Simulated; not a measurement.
# Ge2Ir8Co4, LDA: a self-consistent calculation at fixed positions

Program: an electronic-structure code (development build), plane waves with its own PAW datasets. The cell is a known structure type with other elements put in, at an estimated volume. It was generated, and needn't be a real material.

## Input

Lengths are in Å, energies in eV and positions fractional. Keys for the starting density, mixing and convergence are left out.

```yaml
crystal:
  lattice:
    - [0.0, 4.60835084, 4.60835084]
    - [4.60835084, 0.0, 4.60835084]
    - [4.60835084, 4.60835084, 0.0]
  atoms:
    - { symbol: Ge, position: [0.0, 0.0, 0.0] }
    - { symbol: Ge, position: [0.25, 0.25, 0.25] }
    - { symbol: Ir, position: [0.375, 0.375, 0.375] }
    - { symbol: Ir, position: [0.375, 0.875, 0.875] }
    - { symbol: Ir, position: [0.375, 0.375, 0.875] }
    - { symbol: Ir, position: [0.875, 0.375, 0.875] }
    - { symbol: Ir, position: [0.875, 0.375, 0.375] }
    - { symbol: Ir, position: [0.875, 0.875, 0.875] }
    - { symbol: Ir, position: [0.375, 0.875, 0.375] }
    - { symbol: Ir, position: [0.875, 0.875, 0.375] }
    - { symbol: Co, position: [0.625, 0.625, 0.625] }
    - { symbol: Co, position: [0.125, 0.625, 0.625] }
    - { symbol: Co, position: [0.625, 0.625, 0.125] }
    - { symbol: Co, position: [0.625, 0.125, 0.625] }
kpoints:
  mp_grid: { grid: [4, 4, 4], shift: [0.0, 0.0, 0.0] }
magnetization:
  spin_polarized: false
scf:
  occupations: { method: fermi_dirac, width: 0.1247 }
  lower_state_search: "off"
hamiltonian:
  pseudopotentials: { kind: paw }
  xc: lda
basis:
  ecutwfc: 420
```

## Result

- Free energy: -121963.6754 eV per cell, -8711.6911 eV per atom (its zero depends on the PAW datasets)
- Energy extrapolated to zero smearing: -121963.1142 eV per cell
- Valence electrons: 232
- k-points at the start of the run: 8
- Spin: not polarised

Electrons near each atom are the smooth valence density's integral over a sphere (radii in Å: Ge 1.40, Ir 1.40, Co 1.39). The spheres may overlap, only waves up to 11 Å⁻¹ are summed, and the values aren't ionic charges.

| Atom | Electrons |
|---|---|
| Ge 1 | 16.71 |
| Ge 2 | 16.71 |
| Ir 3 | 16.50 |
| Ir 4 | 16.50 |
| Ir 5 | 16.50 |
| Ir 6 | 16.50 |
| Ir 7 | 16.50 |
| Ir 8 | 16.50 |
| Ir 9 | 16.50 |
| Ir 10 | 16.50 |
| Co 11 | 17.95 |
| Co 12 | 17.95 |
| Co 13 | 17.95 |
| Co 14 | 17.95 |

Long-wave Fourier components of the smooth valence density, as its integral over the cell times exp(-iG·r), in electrons:

| h k l | d, Å | Re | Im |
|---|---|---|---|
| 0 0 1 | 5.321 | -9.40 | 9.40 |
| 0 1 0 | 5.321 | -9.40 | 9.40 |
| 1 0 0 | 5.321 | -9.40 | 9.40 |
| 1 1 1 | 5.321 | -9.40 | -9.40 |
| 1 2 1 | 3.259 | 20.3 | 0.00 |
| 2 1 1 | 3.259 | 20.3 | 0.00 |
| 0 1 -1 | 3.259 | 20.3 | 0.00 |
| 1 0 -1 | 3.259 | 20.3 | 0.00 |
| 1 1 2 | 3.259 | 20.3 | 0.00 |
| 1 -1 0 | 3.259 | 20.3 | 0.00 |
| 0 1 2 | 2.779 | 26.4 | 26.4 |
| 0 2 1 | 2.779 | 26.4 | 26.4 |
| 1 0 2 | 2.779 | 26.4 | 26.4 |
| 1 1 -1 | 2.779 | 26.4 | -26.4 |

This state isn't known to be the ground state.
